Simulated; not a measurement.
# FeMg15S16, r2SCAN: a self-consistent calculation at fixed positions

Program: an electronic-structure code (development build), plane waves with its own PAW datasets. The cell is a crystal's, with a point defect. It was generated, and needn't be a real material.

## Input

Lengths are in Å, energies in eV and positions fractional. Keys for the starting density, mixing and convergence are left out.

```yaml
crystal:
  lattice:
    - [-5.18259405, 5.18259405, 5.18259405]
    - [5.18259405, -5.18259405, 5.18259405]
    - [5.18259405, 5.18259405, -5.18259405]
  atoms:
    - { symbol: Fe, position: [0.0, 0.0, 0.0], spin: 4.0 }
    - { symbol: Mg, position: [0.0, 0.25, 0.75] }
    - { symbol: Mg, position: [0.0, 0.5, 0.5] }
    - { symbol: Mg, position: [0.0, 0.75, 0.25] }
    - { symbol: Mg, position: [0.25, 0.0, 0.75] }
    - { symbol: Mg, position: [0.25, 0.25, 0.5] }
    - { symbol: Mg, position: [0.25, 0.5, 0.25] }
    - { symbol: Mg, position: [0.25, 0.75, 0.0] }
    - { symbol: Mg, position: [0.5, 0.0, 0.5] }
    - { symbol: Mg, position: [0.5, 0.25, 0.25] }
    - { symbol: Mg, position: [0.5, 0.5, 0.0] }
    - { symbol: Mg, position: [0.5, 0.75, 0.75] }
    - { symbol: Mg, position: [0.75, 0.0, 0.25] }
    - { symbol: Mg, position: [0.75, 0.25, 0.0] }
    - { symbol: Mg, position: [0.75, 0.5, 0.75] }
    - { symbol: Mg, position: [0.75, 0.75, 0.5] }
    - { symbol: S, position: [0.5, 0.5, 0.5] }
    - { symbol: S, position: [0.5, 0.75, 0.25] }
    - { symbol: S, position: [0.5, 0.0, 0.0] }
    - { symbol: S, position: [0.5, 0.25, 0.75] }
    - { symbol: S, position: [0.75, 0.5, 0.25] }
    - { symbol: S, position: [0.75, 0.75, 0.0] }
    - { symbol: S, position: [0.75, 0.0, 0.75] }
    - { symbol: S, position: [0.75, 0.25, 0.5] }
    - { symbol: S, position: [0.0, 0.5, 0.0] }
    - { symbol: S, position: [0.0, 0.75, 0.75] }
    - { symbol: S, position: [0.0, 0.0, 0.5] }
    - { symbol: S, position: [0.0, 0.25, 0.25] }
    - { symbol: S, position: [0.25, 0.5, 0.75] }
    - { symbol: S, position: [0.25, 0.75, 0.5] }
    - { symbol: S, position: [0.25, 0.0, 0.25] }
    - { symbol: S, position: [0.25, 0.25, 0.0] }
kpoints:
  mp_grid: { grid: [3, 3, 3], shift: [0.0, 0.0, 0.0] }
magnetization:
  spin_polarized: true
scf:
  occupations: { method: fermi_dirac, width: 0.0122 }
hamiltonian:
  pseudopotentials: { kind: paw }
  xc: r2scan
basis:
  ecutwfc: 500
```

## Result

- Free energy: -47925.8965 eV per cell, -1497.6843 eV per atom (its zero depends on the PAW datasets)
- Energy extrapolated to zero smearing: -47925.8965 eV per cell
- Valence electrons: 262
- k-points at the start of the run: 14 (the crystal's symmetry wasn't imposed)
- Spin: collinear

Electrons near each atom are the smooth valence density's integral over a sphere (radii in Å: Fe 1.40, Mg 1.40, S 1.32). The spheres may overlap, only waves up to 11 Å⁻¹ are summed, and the values aren't ionic charges. The spin moments are the program's own, from other spheres that don't overlap.

| Atom | Electrons | Spin moment, μB |
|---|---|---|
| Fe 1 | 14.98 | 3.52 |
| Mg 2 | 8.95 | 0.00 |
| Mg 3 | 8.95 | 0.01 |
| Mg 4 | 8.95 | 0.00 |
| Mg 5 | 8.95 | 0.00 |
| Mg 6 | 8.95 | 0.00 |
| Mg 7 | 8.95 | 0.00 |
| Mg 8 | 8.95 | 0.00 |
| Mg 9 | 8.95 | 0.01 |
| Mg 10 | 8.95 | 0.00 |
| Mg 11 | 8.95 | 0.01 |
| Mg 12 | 8.95 | 0.00 |
| Mg 13 | 8.95 | 0.00 |
| Mg 14 | 8.95 | 0.00 |
| Mg 15 | 8.95 | 0.00 |
| Mg 16 | 8.95 | 0.00 |
| S 17 | 5.53 | 0.00 |
| S 18 | 5.53 | 0.01 |
| S 19 | 5.53 | 0.00 |
| S 20 | 5.53 | 0.01 |
| S 21 | 5.53 | 0.01 |
| S 22 | 5.51 | 0.05 |
| S 23 | 5.51 | 0.03 |
| S 24 | 5.53 | 0.01 |
| S 25 | 5.53 | 0.00 |
| S 26 | 5.51 | 0.03 |
| S 27 | 5.53 | 0.00 |
| S 28 | 5.51 | 0.03 |
| S 29 | 5.53 | 0.01 |
| S 30 | 5.53 | 0.01 |
| S 31 | 5.51 | 0.03 |
| S 32 | 5.51 | 0.05 |

Long-wave Fourier components of the smooth valence density, as its integral over the cell times exp(-iG·r), in electrons:

| h k l | d, Å | Re | Im |
|---|---|---|---|
| 1 0 0 | 7.329 | 5.71 | 0.00 |
| 0 0 1 | 7.329 | 5.68 | 0.00 |
| 0 1 0 | 7.329 | 5.71 | 0.00 |
| 0 1 -1 | 7.329 | 5.71 | 0.00 |
| 1 0 -1 | 7.329 | 5.71 | 0.00 |
| 1 -1 0 | 7.329 | 5.68 | 0.00 |
| 1 1 -1 | 5.183 | 5.45 | 0.00 |
| 1 -1 1 | 5.183 | 5.35 | 0.00 |
| 1 -1 -1 | 5.183 | 5.35 | 0.00 |
| 1 1 0 | 4.232 | 5.13 | 0.00 |
| 0 1 -2 | 4.232 | 5.09 | 0.00 |
| 0 2 -1 | 4.232 | 5.13 | 0.00 |
| 1 0 1 | 4.232 | 5.09 | 0.00 |
| 1 1 -2 | 4.232 | 5.13 | 0.00 |

This state isn't known to be the ground state.
